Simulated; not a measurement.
# Ge2CeCo2, HSE06: a self-consistent calculation at fixed positions

Program: an electronic-structure code (development build), plane waves with its own PAW datasets. The cell is a known structure type with other elements put in, then strained and with its atoms displaced. It was generated, and needn't be a real material.

## Input

Lengths are in Å, energies in eV and positions fractional. Keys for the starting density, mixing and convergence are left out.

```yaml
crystal:
  lattice:
    - [-0.010294, 3.983338, 0.075594]
    - [3.937649, -0.010294, 0.057342]
    - [1.892869, 1.893175, -4.900497]
  atoms:
    - { symbol: Ge, position: [0.374505, 0.377434, 0.23714] }
    - { symbol: Ge, position: [0.656837, 0.60779, 0.781818] }
    - { symbol: Ce, position: [0.969382, 0.993313, 0.998191] }
    - { symbol: Co, position: [0.695408, 0.21171, 0.518962] }
    - { symbol: Co, position: [0.24942, 0.717632, 0.500722] }
kpoints:
  mp_grid: { grid: [3, 3, 2], shift: [0, 0, 0] }
magnetization:
  spin_polarized: false
scf:
  occupations: { method: fermi_dirac }
hamiltonian:
  pseudopotentials: { kind: paw }
  xc: hse06
basis:
  ecutwfc: 420
```

## Result

The hybrid ran on the mesh above. Its free energy and density were then corrected to a 5×5×4 mesh, by adding the change that a PBE run showed between the two meshes.

- Free energy: -25419.2210 eV per cell, -5083.8442 eV per atom (its zero depends on the PAW datasets)
- Valence electrons: 74
- k-points at the start of the run: 10
- Spin: not polarised

Electrons near each atom are the smooth valence density's integral over a sphere (radii in Å: Ge 1.40, Ce 1.40, Co 1.39). The spheres may overlap, only waves up to 11 Å⁻¹ are summed, and the values aren't ionic charges.

| Atom | Electrons |
|---|---|
| Ge 1 | 13.50 |
| Ge 2 | 13.54 |
| Ce 3 | 9.37 |
| Co 4 | 16.92 |
| Co 5 | 16.94 |

Long-wave Fourier components of the smooth valence density, as its integral over the cell times exp(-iG·r), in electrons:

| h k l | d, Å | Re | Im |
|---|---|---|---|
| 0 0 1 | 4.963 | -18.7 | 1.77 |
| 1 0 0 | 3.744 | -12.2 | 1.75 |
| 0 1 0 | 3.696 | -9.54 | -0.38 |
| 1 0 1 | 3.648 | -9.15 | 4.49 |
| 0 1 1 | 3.623 | -9.25 | 0.71 |
| 1 -1 0 | 2.808 | -2.19 | -0.90 |
| 1 1 1 | 2.791 | -1.03 | -9.07 |
| 1 0 -1 | 2.593 | 20.4 | 1.36 |
| 0 1 -1 | 2.570 | 11.1 | 0.61 |
| 1 0 2 | 2.498 | 8.21 | -0.88 |
| 0 1 2 | 2.497 | 9.98 | -0.70 |
| 1 1 0 | 2.483 | 22.6 | 9.29 |
| 0 0 2 | 2.481 | 8.61 | -0.70 |
| 1 -1 -1 | 2.450 | 24.3 | 0.71 |

This state isn't known to be the ground state.
